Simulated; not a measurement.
# Pd3Gd3Zn3, PBE: a self-consistent calculation at fixed positions

Program: an electronic-structure code (development build), plane waves with its own PAW datasets. The cell is a known structure type with other elements put in, at an estimated volume. It was generated, and needn't be a real material.

## Input

Lengths are in Å, energies in eV and positions fractional. Keys for the starting density, mixing and convergence are left out.

```yaml
crystal:
  lattice:
    - [7.48200805, 0.0, 0.0]
    - [-3.74100453, 6.47961243, 0.0]
    - [0.0, 0.0, 4.03076921]
  atoms:
    - { symbol: Pd, position: [0.3333, 0.6667, 0.5] }
    - { symbol: Pd, position: [0.6667, 0.3333, 0.5] }
    - { symbol: Gd, position: [0.41365, 0.0, 0.0] }
    - { symbol: Gd, position: [0.58635, 0.58635, 0.0] }
    - { symbol: Gd, position: [0.0, 0.41365, 0.0] }
    - { symbol: Pd, position: [0.0, 0.0, 0.0] }
    - { symbol: Zn, position: [0.7574, 0.0, 0.5] }
    - { symbol: Zn, position: [0.2426, 0.2426, 0.5] }
    - { symbol: Zn, position: [0.0, 0.7574, 0.5] }
kpoints:
  mp_grid: { grid: [3, 3, 5], shift: [0.0, 0.0, 0.0] }
magnetization:
  spin_polarized: true
scf:
  occupations: { method: fermi_dirac }
hamiltonian:
  pseudopotentials: { kind: paw }
  xc: pbe
basis:
  ecutwfc: 420
```

## Result

- Free energy: -58878.6459 eV per cell, -6542.0718 eV per atom (its zero depends on the PAW datasets)
- Energy extrapolated to zero smearing: -58878.4812 eV per cell
- Valence electrons: 144
- k-points at the start of the run: 23 (the crystal's symmetry wasn't imposed)
- Spin: collinear
- Total spin moment of the cell: about 7.2 μB

Electrons near each atom are the smooth valence density's integral over a sphere (radii in Å: Pd 1.40, Gd 1.40, Zn 1.40). The spheres may overlap, only waves up to 11 Å⁻¹ are summed, and the values aren't ionic charges. The spin moments are the program's own, from other spheres that don't overlap.

| Atom | Electrons | Spin moment, μB |
|---|---|---|
| Pd 1 | 17.29 | 0.00 |
| Pd 2 | 17.29 | 0.00 |
| Gd 3 | 15.66 | -6.93 |
| Gd 4 | 15.66 | 6.95 |
| Gd 5 | 15.66 | 6.95 |
| Pd 6 | 17.29 | 0.01 |
| Zn 7 | 11.15 | 0.01 |
| Zn 8 | 11.16 | 0.00 |
| Zn 9 | 11.16 | 0.00 |

Long-wave Fourier components of the smooth valence density, as its integral over the cell times exp(-iG·r), in electrons:

| h k l | d, Å | Re | Im |
|---|---|---|---|
| 0 1 0 | 6.480 | 0.89 | 0.00 |
| 1 -1 0 | 6.480 | 0.88 | 0.00 |
| 1 0 0 | 6.480 | 0.90 | 0.00 |
| 0 0 1 | 4.031 | -4.70 | 0.00 |
| 1 -2 0 | 3.741 | 16.8 | -5.53 |
| 1 1 0 | 3.741 | 16.8 | -5.53 |
| 2 -1 0 | 3.741 | 16.8 | 5.53 |
| 0 1 1 | 3.423 | 7.62 | 0.00 |
| 0 1 -1 | 3.423 | 7.62 | 0.00 |
| 1 -1 1 | 3.423 | 7.63 | 0.00 |
| 1 -1 -1 | 3.423 | 7.63 | 0.00 |
| 1 0 1 | 3.423 | 7.61 | 0.00 |
| 1 0 -1 | 3.423 | 7.61 | 0.00 |
| 0 2 0 | 3.240 | 12.7 | 0.00 |

This state isn't known to be the ground state.
